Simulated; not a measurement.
# Sr3P2, BLYP: a self-consistent calculation at fixed positions

Program: an electronic-structure code (development build), plane waves with its own PAW datasets. The cell is a known structure type with other elements put in, at an estimated volume, with no exact symmetry. It was generated, and needn't be a real material.

## Input

Lengths are in Å, energies in eV and positions fractional. Keys for the starting density, mixing and convergence are left out.

```yaml
crystal:
  lattice:
    - [5.04720914, 0.01920747, 0.10056187]
    - [0.01920747, 5.04594332, -0.04127426]
    - [0.10056187, -0.04127426, 5.10124821]
  atoms:
    - { symbol: Sr, position: [0.010349, 0.493558, 0.500596] }
    - { symbol: Sr, position: [0.504537, 0.003977, 0.504031] }
    - { symbol: Sr, position: [0.504313, 0.497749, 0.007066] }
    - { symbol: P, position: [0.495813, 0.495939, 0.492472] }
    - { symbol: P, position: [0.003911, 0.999562, 0.996136] }
kpoints:
  mp_grid: { grid: [4, 4, 4], shift: [0.0, 0.0, 0.0] }
magnetization:
  spin_polarized: false
scf:
  occupations: { method: tetrahedron }
  lower_state_search: "off"
hamiltonian:
  pseudopotentials: { kind: paw }
  xc: blyp
basis:
  ecutwfc: 420
```

## Result

- Free energy: -12190.0035 eV per cell, -2438.0007 eV per atom (its zero depends on the PAW datasets)
- Valence electrons: 40
- k-points at the start of the run: 36
- Spin: not polarised

Electrons near each atom are the smooth valence density's integral over a sphere (radii in Å: Sr 1.40, P 1.39). The spheres may overlap, only waves up to 11 Å⁻¹ are summed, and the values aren't ionic charges.

| Atom | Electrons |
|---|---|
| Sr 1 | 8.32 |
| Sr 2 | 8.32 |
| Sr 3 | 8.30 |
| P 4 | 5.32 |
| P 5 | 4.25 |

Long-wave Fourier components of the smooth valence density, as its integral over the cell times exp(-iG·r), in electrons:

| h k l | d, Å | Re | Im |
|---|---|---|---|
| 0 0 1 | 5.098 | -7.39 | -0.21 |
| 0 1 0 | 5.045 | -7.35 | -0.67 |
| 1 0 0 | 5.044 | -7.36 | -0.27 |
| 1 0 1 | 3.659 | -0.08 | 0.72 |
| 0 1 -1 | 3.616 | -0.14 | -0.21 |
| 1 1 0 | 3.582 | -0.17 | 0.46 |
| 0 1 1 | 3.557 | -0.21 | 0.94 |
| 1 -1 0 | 3.553 | -0.19 | 0.31 |
| 1 0 -1 | 3.516 | -0.25 | 0.04 |
| 1 -1 1 | 2.970 | 13.6 | -1.13 |
| 1 1 1 | 2.954 | 13.6 | -0.95 |
| 1 1 -1 | 2.908 | 13.3 | -0.17 |
| 1 -1 -1 | 2.862 | 13.0 | -0.33 |
| 0 0 2 | 2.549 | 13.5 | -0.32 |

This state isn't known to be the ground state.
